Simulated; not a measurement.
# Ho2Ta2Al6, a composed functional: a self-consistent calculation at fixed positions

Program: an electronic-structure code (development build), plane waves with its own PAW datasets. The cell is a known structure type with other elements put in, at an estimated volume. It was generated, and needn't be a real material.

## Input

Lengths are in Å, energies in eV and positions fractional. Keys for the starting density, mixing and convergence are left out.

```yaml
crystal:
  lattice:
    - [6.16350263, 0.0, 0.0]
    - [-3.08175081, 5.33776016, 0.0]
    - [0.0, -3.55850238, 5.49402161]
  atoms:
    - { symbol: Ho, position: [0.2909, 0.5818, 0.8727] }
    - { symbol: Ho, position: [0.7909, 0.5818, 0.3727] }
    - { symbol: Ta, position: [0.0, 0.0, 0.0] }
    - { symbol: Ta, position: [0.5, 0.0, 0.5] }
    - { symbol: Al, position: [0.1244, 0.4923, 0.2247] }
    - { symbol: Al, position: [0.7324, 0.8568, 0.2247] }
    - { symbol: Al, position: [0.3679, 0.1003, 0.2247] }
    - { symbol: Al, position: [0.2324, 0.1003, 0.7247] }
    - { symbol: Al, position: [0.8679, 0.4923, 0.7247] }
    - { symbol: Al, position: [0.6244, 0.8568, 0.7247] }
kpoints:
  mp_grid: { grid: [4, 4, 4], shift: [0.0, 0.0, 0.0] }
magnetization:
  spin_polarized: false
scf:
  occupations: { method: fermi_dirac }
  lower_state_search: "off"
hamiltonian:
  pseudopotentials: { kind: paw }
  xc: { exchange: { pbe: 0.74, slater: 0.26 }, correlation: pbe }
basis:
  ecutwfc: 420
```

## Result

- Free energy: -45323.3615 eV per cell, -4532.3362 eV per atom (its zero depends on the PAW datasets)
- Energy extrapolated to zero smearing: -45322.7043 eV per cell
- Valence electrons: 86
- k-points at the start of the run: 13
- Spin: not polarised

Electrons near each atom are the smooth valence density's integral over a sphere (radii in Å: Ho 1.40, Ta 1.40, Al 1.40). The spheres may overlap, only waves up to 11 Å⁻¹ are summed, and the values aren't ionic charges.

| Atom | Electrons |
|---|---|
| Ho 1 | 19.46 |
| Ho 2 | 19.46 |
| Ta 3 | 11.95 |
| Ta 4 | 11.95 |
| Al 5 | 2.64 |
| Al 6 | 2.64 |
| Al 7 | 2.64 |
| Al 8 | 2.64 |
| Al 9 | 2.64 |
| Al 10 | 2.64 |

Long-wave Fourier components of the smooth valence density, as its integral over the cell times exp(-iG·r), in electrons:

| h k l | d, Å | Re | Im |
|---|---|---|---|
| 0 1 0 | 4.480 | -8.97 | 17.1 |
| 1 0 -1 | 4.480 | -8.97 | -17.1 |
| 1 -1 1 | 4.480 | -8.97 | 17.1 |
| 1 -1 -1 | 3.262 | 28.8 | 24.6 |
| 0 1 -2 | 3.262 | 28.8 | 24.6 |
| 1 0 1 | 3.262 | 28.8 | -24.6 |
| 1 1 -1 | 3.082 | 39.7 | 0.00 |
| 1 -2 1 | 3.082 | 39.7 | 0.00 |
| 2 -1 0 | 3.082 | 39.7 | 0.00 |
| 0 0 2 | 2.747 | 9.27 | 25.0 |
| 1 -2 0 | 2.688 | 1.25 | -0.18 |
| 2 -1 -1 | 2.688 | -1.25 | 0.18 |
| 1 1 0 | 2.688 | -1.25 | -0.18 |
| 1 1 -2 | 2.688 | 1.25 | -0.18 |

This state isn't known to be the ground state.
